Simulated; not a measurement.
# ScPd3B, PBE +U: a self-consistent calculation at fixed positions

Program: an electronic-structure code (development build), plane waves with its own PAW datasets. The cell is a known structure type with other elements put in, at an estimated volume. It was generated, and needn't be a real material.

## Input

Lengths are in Å, energies in eV and positions fractional. Keys for the starting density, mixing and convergence are left out.

```yaml
crystal:
  lattice:
    - [4.168883, 0.0, 0.0]
    - [0.0, 4.168883, 0.0]
    - [0.0, 0.0, 4.168883]
  atoms:
    - { symbol: Sc, position: [0.0, 0.0, 0.0] }
    - { symbol: Pd, position: [0.0, 0.5, 0.5] }
    - { symbol: Pd, position: [0.5, 0.0, 0.5] }
    - { symbol: Pd, position: [0.5, 0.5, 0.0] }
    - { symbol: B, position: [0.5, 0.5, 0.5] }
kpoints:
  mp_grid: { grid: [4, 4, 4], shift: [0.5, 0.5, 0.5] }
magnetization:
  spin_polarized: false
scf:
  occupations: { method: cold, width: 0.1996 }
  lower_state_search: "off"
hamiltonian:
  pseudopotentials: { kind: paw }
  xc: pbe
  hubbard:
    projectors: all-electron-ortho-atomic
    sites: [{ species: Pd, l: d, u_eff: 0.75 }]
basis:
  ecutwfc: 420
```

## Result

- Free energy: -23212.1536 eV per cell, -4642.4307 eV per atom (its zero depends on the PAW datasets)
- Energy extrapolated to zero smearing: -23212.1462 eV per cell
- Valence electrons: 68
- k-points at the start of the run: 4
- Spin: not polarised

Electrons near each atom are the smooth valence density's integral over a sphere (radii in Å: Sc 1.40, Pd 1.40, B 1.15). The spheres may overlap, only waves up to 11 Å⁻¹ are summed, and the values aren't ionic charges.

| Atom | Electrons |
|---|---|
| Sc 1 | 9.40 |
| Pd 2 | 17.59 |
| Pd 3 | 17.59 |
| Pd 4 | 17.59 |
| B 5 | 3.36 |

Eigenvalues of the Hubbard occupation matrices (for one spin):

- Pd 2 4d: 0.89 0.92 0.92 0.95 0.96
- Pd 3 4d: 0.89 0.92 0.92 0.95 0.96
- Pd 4 4d: 0.89 0.92 0.92 0.95 0.96

Long-wave Fourier components of the smooth valence density, as its integral over the cell times exp(-iG·r), in electrons:

| h k l | d, Å | Re | Im |
|---|---|---|---|
| 0 0 1 | 4.169 | -8.32 | 0.00 |
| 0 1 0 | 4.169 | -8.32 | 0.00 |
| 1 0 0 | 4.169 | -8.32 | 0.00 |
| 0 1 1 | 2.948 | -4.08 | 0.00 |
| 0 1 -1 | 2.948 | -4.08 | 0.00 |
| 1 0 1 | 2.948 | -4.08 | 0.00 |
| 1 0 -1 | 2.948 | -4.08 | 0.00 |
| 1 1 0 | 2.948 | -4.08 | 0.00 |
| 1 -1 0 | 2.948 | -4.08 | 0.00 |
| 1 1 1 | 2.407 | 32.4 | 0.00 |
| 1 1 -1 | 2.407 | 32.4 | 0.00 |
| 1 -1 1 | 2.407 | 32.4 | 0.00 |
| 1 -1 -1 | 2.407 | 32.4 | 0.00 |
| 0 0 2 | 2.084 | 28.3 | 0.00 |

This state isn't known to be the ground state.
